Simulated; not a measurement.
# Mn2Sr6O2, r2SCAN: a self-consistent calculation at fixed positions

Program: an electronic-structure code (development build), plane waves with its own PAW datasets. The cell is a known structure type with other elements put in, at an estimated volume. It was generated, and needn't be a real material.

## Input

Lengths are in Å, energies in eV and positions fractional. Keys for the starting density, mixing and convergence are left out.

```yaml
crystal:
  lattice:
    - [5.00944355, 5.00944355, 0.0]
    - [5.00944355, -5.00944355, 0.0]
    - [0.0, 0.0, 5.00944355]
  atoms:
    - { symbol: Mn, position: [0.0, 0.5, 0.5] }
    - { symbol: Mn, position: [0.5, 0.0, 0.5] }
    - { symbol: Sr, position: [0.25, 0.25, 0.0] }
    - { symbol: Sr, position: [0.75, 0.75, 0.0] }
    - { symbol: Sr, position: [0.25, 0.75, 0.0] }
    - { symbol: Sr, position: [0.75, 0.25, 0.0] }
    - { symbol: Sr, position: [0.0, 0.0, 0.5] }
    - { symbol: Sr, position: [0.5, 0.5, 0.5] }
    - { symbol: O, position: [0.0, 0.0, 0.0] }
    - { symbol: O, position: [0.5, 0.5, 0.0] }
kpoints:
  mp_grid: { grid: [3, 3, 4], shift: [0.5, 0.5, 0.0] }
magnetization:
  spin_polarized: true
scf:
  occupations: { method: gaussian, width: 0.1962 }
hamiltonian:
  pseudopotentials: { kind: paw }
  xc: r2scan
basis:
  ecutwfc: 500
```

## Result

- Free energy: -30280.0653 eV per cell, -3028.0065 eV per atom (its zero depends on the PAW datasets)
- Energy extrapolated to zero smearing: -30280.0024 eV per cell
- Valence electrons: 102
- k-points at the start of the run: 9
- Spin: collinear
- Total spin moment of the cell: about 9.4 μB

Electrons near each atom are the smooth valence density's integral over a sphere (radii in Å: Mn 1.40, Sr 1.40, O 0.95). The spheres may overlap, only waves up to 11 Å⁻¹ are summed, and the values aren't ionic charges. The spin moments are the program's own, from other spheres that don't overlap.

| Atom | Electrons | Spin moment, μB |
|---|---|---|
| Mn 1 | 13.80 | 4.78 |
| Mn 2 | 13.80 | 4.78 |
| Sr 3 | 8.13 | -0.01 |
| Sr 4 | 8.13 | -0.01 |
| Sr 5 | 8.13 | -0.01 |
| Sr 6 | 8.13 | -0.01 |
| Sr 7 | 8.13 | -0.01 |
| Sr 8 | 8.13 | -0.01 |
| O 9 | 5.72 | 0.01 |
| O 10 | 5.72 | 0.01 |

Long-wave Fourier components of the smooth valence density, as its integral over the cell times exp(-iG·r), in electrons:

| h k l | d, Å | Re | Im |
|---|---|---|---|
| 0 0 1 | 5.009 | -0.51 | 0.00 |
| 1 1 0 | 5.009 | -0.55 | 0.00 |
| 1 -1 0 | 5.009 | -0.55 | 0.00 |
| 0 2 0 | 3.542 | 21.5 | 0.00 |
| 1 1 1 | 3.542 | 21.5 | 0.00 |
| 1 1 -1 | 3.542 | 21.5 | 0.00 |
| 1 -1 1 | 3.542 | 21.5 | 0.00 |
| 1 -1 -1 | 3.542 | 21.5 | 0.00 |
| 2 0 0 | 3.542 | 21.5 | 0.00 |
| 0 2 1 | 2.892 | -37.2 | 0.00 |
| 0 2 -1 | 2.892 | -37.2 | 0.00 |
| 2 0 1 | 2.892 | -37.2 | 0.00 |
| 2 0 -1 | 2.892 | -37.2 | 0.00 |
| 0 0 2 | 2.505 | 48.4 | 0.00 |

This state isn't known to be the ground state.
